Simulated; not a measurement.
# Pb4Cl8, a composed functional: a self-consistent calculation at fixed positions

Program: an electronic-structure code (development build), plane waves with its own PAW datasets. The cell is a known structure type with other elements put in, at an estimated volume, with no exact symmetry. It was generated, and needn't be a real material.

## Input

Lengths are in Å, energies in eV and positions fractional. Keys for the starting density, mixing and convergence are left out.

```yaml
crystal:
  lattice:
    - [7.35523043, 0.11073993, 0.20189436]
    - [0.06704619, 4.59085399, -0.02042504]
    - [0.23985991, -0.04007935, 9.8158565]
  atoms:
    - { symbol: Pb, position: [0.253745, 0.244334, 0.110784] }
    - { symbol: Pb, position: [0.246831, 0.749843, 0.604862] }
    - { symbol: Pb, position: [0.749739, 0.260562, 0.395336] }
    - { symbol: Pb, position: [0.748518, 0.753771, 0.891172] }
    - { symbol: Cl, position: [0.860503, 0.256517, 0.058691] }
    - { symbol: Cl, position: [0.639042, 0.74963, 0.562485] }
    - { symbol: Cl, position: [0.359648, 0.249904, 0.432075] }
    - { symbol: Cl, position: [0.140085, 0.735318, 0.936172] }
    - { symbol: Cl, position: [0.460842, 0.250297, 0.846027] }
    - { symbol: Cl, position: [0.032945, 0.74619, 0.343714] }
    - { symbol: Cl, position: [0.960187, 0.25995, 0.661274] }
    - { symbol: Cl, position: [0.53196, 0.745681, 0.145929] }
kpoints:
  mp_grid: { grid: [3, 4, 2], shift: [0.5, 0.5, 0.0] }
magnetization:
  spin_polarized: false
scf:
  occupations: { method: fermi_dirac }
  lower_state_search: "off"
hamiltonian:
  pseudopotentials: { kind: paw }
  xc: { exchange: { pbe: 0.14, rpbe: 0.86 }, correlation: lda }
basis:
  ecutwfc: 420
```

## Result

- Free energy: -56888.3324 eV per cell, -4740.6944 eV per atom (its zero depends on the PAW datasets)
- Energy extrapolated to zero smearing: -56888.3324 eV per cell
- Valence electrons: 112
- k-points at the start of the run: 12
- Spin: not polarised

Electrons near each atom are the smooth valence density's integral over a sphere (radii in Å: Pb 1.40, Cl 1.28). The spheres may overlap, only waves up to 11 Å⁻¹ are summed, and the values aren't ionic charges.

| Atom | Electrons |
|---|---|
| Pb 1 | 11.71 |
| Pb 2 | 11.71 |
| Pb 3 | 11.72 |
| Pb 4 | 11.72 |
| Cl 5 | 6.26 |
| Cl 6 | 6.26 |
| Cl 7 | 6.26 |
| Cl 8 | 6.25 |
| Cl 9 | 6.23 |
| Cl 10 | 6.23 |
| Cl 11 | 6.22 |
| Cl 12 | 6.23 |

Long-wave Fourier components of the smooth valence density, as its integral over the cell times exp(-iG·r), in electrons:

| h k l | d, Å | Re | Im |
|---|---|---|---|
| 0 0 1 | 9.805 | 0.28 | 0.20 |
| 1 0 0 | 7.346 | -0.16 | -0.05 |
| 1 0 1 | 6.032 | -0.48 | 0.27 |
| 1 0 -1 | 5.737 | 1.30 | -0.50 |
| 0 0 2 | 4.903 | 16.7 | 0.46 |
| 0 1 0 | 4.589 | -1.40 | 0.01 |
| 1 0 2 | 4.179 | -23.1 | 0.92 |
| 0 1 -1 | 4.172 | 15.6 | -0.14 |
| 0 1 1 | 4.141 | -14.6 | 0.12 |
| 1 0 -2 | 3.983 | 21.0 | 0.30 |
| 1 1 0 | 3.946 | -0.65 | -0.32 |
| 1 -1 0 | 3.841 | -0.70 | -0.88 |
| 1 1 1 | 3.686 | -17.5 | 0.18 |
| 2 0 0 | 3.673 | -22.3 | 0.58 |

This state isn't known to be the ground state.
